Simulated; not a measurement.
# SmSn3C2B4Li4, BLYP: a self-consistent calculation at fixed positions

Program: an electronic-structure code (development build), plane waves with its own PAW datasets. The cell is a stack of two films. It was generated, and needn't be a real material.

## Input

Lengths are in Å, energies in eV and positions fractional. Keys for the starting density, mixing and convergence are left out.

```yaml
crystal:
  lattice:
    - [4.502427, -0.000253, -0.000674]
    - [-0.000253, 4.526446, 0.002178]
    - [-0.001828, 0.005903, 12.200814]
  atoms:
    - { symbol: Sm, position: [0.341062, 0.430599, 0.114905] }
    - { symbol: Sn, position: [0.294223, 0.960268, 0.333841] }
    - { symbol: Sn, position: [0.856033, 0.462479, 0.330371] }
    - { symbol: Sn, position: [0.817056, 0.960958, 0.105257] }
    - { symbol: C, position: [0.084741, 0.085431, 0.633883] }
    - { symbol: C, position: [0.598841, 0.603364, 0.942478] }
    - { symbol: B, position: [0.344474, 0.076539, 0.560331] }
    - { symbol: B, position: [0.605776, 0.357346, 0.501382] }
    - { symbol: B, position: [0.851591, 0.096791, 0.548607] }
    - { symbol: B, position: [0.580211, 0.847311, 0.486155] }
    - { symbol: Li, position: [0.111521, 0.574367, 0.78952] }
    - { symbol: Li, position: [0.6004, 0.085689, 0.781572] }
    - { symbol: Li, position: [0.595299, 0.573998, 0.633812] }
    - { symbol: Li, position: [0.114866, 0.101834, 0.935155] }
kpoints:
  mp_grid: { grid: [4, 4, 2], shift: [0.5, 0.0, 0.5] }
magnetization:
  spin_polarized: false
scf:
  occupations: { method: fermi_dirac }
  lower_state_search: "off"
hamiltonian:
  pseudopotentials: { kind: paw }
  xc: blyp
basis:
  ecutwfc: 420
```

## Result

- Free energy: -28324.5402 eV per cell, -2023.1814 eV per atom (its zero depends on the PAW datasets)
- Energy extrapolated to zero smearing: -28324.2420 eV per cell
- Valence electrons: 90
- k-points at the start of the run: 16
- Spin: not polarised

Electrons near each atom are the smooth valence density's integral over a sphere (radii in Å: Sm 1.40, Sn 1.40, C 1.06, B 1.15, Li 1.40). The spheres may overlap, only waves up to 11 Å⁻¹ are summed, and the values aren't ionic charges.

| Atom | Electrons |
|---|---|
| Sm 1 | 13.77 |
| Sn 2 | 12.29 |
| Sn 3 | 12.25 |
| Sn 4 | 12.31 |
| C 5 | 4.04 |
| C 6 | 3.21 |
| B 7 | 3.33 |
| B 8 | 2.89 |
| B 9 | 3.35 |
| B 10 | 2.89 |
| Li 11 | 2.38 |
| Li 12 | 2.36 |
| Li 13 | 2.98 |
| Li 14 | 2.58 |

Long-wave Fourier components of the smooth valence density, as its integral over the cell times exp(-iG·r), in electrons:

| h k l | d, Å | Re | Im |
|---|---|---|---|
| 0 0 1 | 12.201 | 0.74 | -27.0 |
| 0 0 2 | 6.100 | 0.58 | -6.80 |
| 0 1 0 | 4.526 | 3.02 | -4.40 |
| 1 0 0 | 4.502 | -2.00 | 0.35 |
| 0 1 1 | 4.245 | -4.62 | 3.22 |
| 0 1 -1 | 4.242 | -4.09 | -0.85 |
| 1 0 -1 | 4.224 | 0.42 | 0.99 |
| 1 0 1 | 4.224 | -2.51 | -1.57 |
| 0 0 3 | 4.067 | 7.72 | -10.4 |
| 0 1 2 | 3.637 | -1.74 | -3.09 |
| 0 1 -2 | 3.633 | 7.41 | 1.91 |
| 1 0 -2 | 3.623 | -5.94 | 1.02 |
| 1 0 2 | 3.622 | -4.31 | 7.16 |
| 1 -1 0 | 3.192 | 6.91 | -0.82 |

This state isn't known to be the ground state.
